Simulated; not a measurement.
# B7N8, r2SCAN: a self-consistent calculation at fixed positions

Program: an electronic-structure code (development build), plane waves with its own PAW datasets. The cell is a crystal's, with a point defect. It was generated, and needn't be a real material. It carries a charge of -2 e.

## Input

Lengths are in Å, energies in eV and positions fractional. Keys for the starting density, mixing and convergence are left out.

```yaml
crystal:
  lattice:
    - [0.0, 3.59957503, 3.59957503]
    - [3.59957503, 0.0, 3.59957503]
    - [3.59957503, 3.59957503, 0.0]
  atoms:
    - { symbol: B, position: [0.0, 0.0, 0.5] }
    - { symbol: B, position: [0.0, 0.5, 0.0] }
    - { symbol: B, position: [0.0, 0.5, 0.5] }
    - { symbol: B, position: [0.5, 0.0, 0.0] }
    - { symbol: B, position: [0.5, 0.0, 0.5] }
    - { symbol: B, position: [0.5, 0.5, 0.0] }
    - { symbol: B, position: [0.5, 0.5, 0.5] }
    - { symbol: "N", position: [0.132895165, 0.132895165, 0.132895165], spin: 0.25 }
    - { symbol: "N", position: [0.132895165, 0.132895165, 0.601314504], spin: 0.25 }
    - { symbol: "N", position: [0.132895165, 0.601314504, 0.132895165], spin: 0.25 }
    - { symbol: "N", position: [0.125, 0.625, 0.625] }
    - { symbol: "N", position: [0.601314504, 0.132895165, 0.132895165], spin: 0.25 }
    - { symbol: "N", position: [0.625, 0.125, 0.625] }
    - { symbol: "N", position: [0.625, 0.625, 0.125] }
    - { symbol: "N", position: [0.625, 0.625, 0.625] }
kpoints:
  mp_grid: { grid: [4, 4, 4], shift: [0.0, 0.0, 0.0] }
magnetization:
  spin_polarized: true
scf:
  occupations: { method: fermi_dirac }
hamiltonian:
  pseudopotentials: { kind: paw }
  xc: r2scan
basis:
  ecutwfc: 500
total_charge: -2
```

## Result

- Free energy: -4164.9430 eV per cell, -277.6629 eV per atom (its zero depends on the PAW datasets)
- Energy extrapolated to zero smearing: -4164.9108 eV per cell
- Valence electrons: 63
- k-points at the start of the run: 8
- Spin: collinear
- Total spin moment of the cell: about 1.0 μB

Electrons near each atom are the smooth valence density's integral over a sphere (radii in Å: B 1.15, N 1.02). The spheres may overlap, only waves up to 11 Å⁻¹ are summed, and the values aren't ionic charges. The spin moments are the program's own, from other spheres that don't overlap.

| Atom | Electrons | Spin moment, μB |
|---|---|---|
| B 1 | 4.55 | -0.01 |
| B 2 | 4.55 | -0.01 |
| B 3 | 4.55 | -0.01 |
| B 4 | 4.55 | -0.01 |
| B 5 | 4.55 | -0.01 |
| B 6 | 4.55 | -0.01 |
| B 7 | 4.42 | 0.00 |
| N 8 | 5.49 | 0.17 |
| N 9 | 5.49 | 0.17 |
| N 10 | 5.49 | 0.17 |
| N 11 | 5.61 | 0.01 |
| N 12 | 5.49 | 0.17 |
| N 13 | 5.61 | 0.01 |
| N 14 | 5.61 | 0.01 |
| N 15 | 5.61 | 0.01 |

Long-wave Fourier components of the smooth valence density, as the integral over the cell of the density times exp(-iG·r), in electrons:

| h k l | d, Å | Re | Im |
|---|---|---|---|
| 0 0 1 | 4.156 | -2.45 | -1.06 |
| 0 1 0 | 4.156 | -2.45 | -1.06 |
| 1 0 0 | 4.156 | -2.45 | -1.06 |
| 1 1 1 | 4.156 | -2.45 | 1.06 |
| 0 1 1 | 3.600 | -3.10 | 0.00 |
| 1 0 1 | 3.600 | -3.10 | 0.00 |
| 1 1 0 | 3.600 | -3.10 | 0.00 |
| 0 1 -1 | 2.545 | -0.76 | 0.00 |
| 1 0 -1 | 2.545 | -0.76 | 0.00 |
| 1 1 2 | 2.545 | -0.76 | 0.00 |
| 1 2 1 | 2.545 | -0.76 | 0.00 |
| 1 -1 0 | 2.545 | -0.76 | 0.00 |
| 2 1 1 | 2.545 | -0.76 | 0.00 |
| 0 1 2 | 2.171 | -0.74 | 0.31 |

This state isn't known to be the ground state.
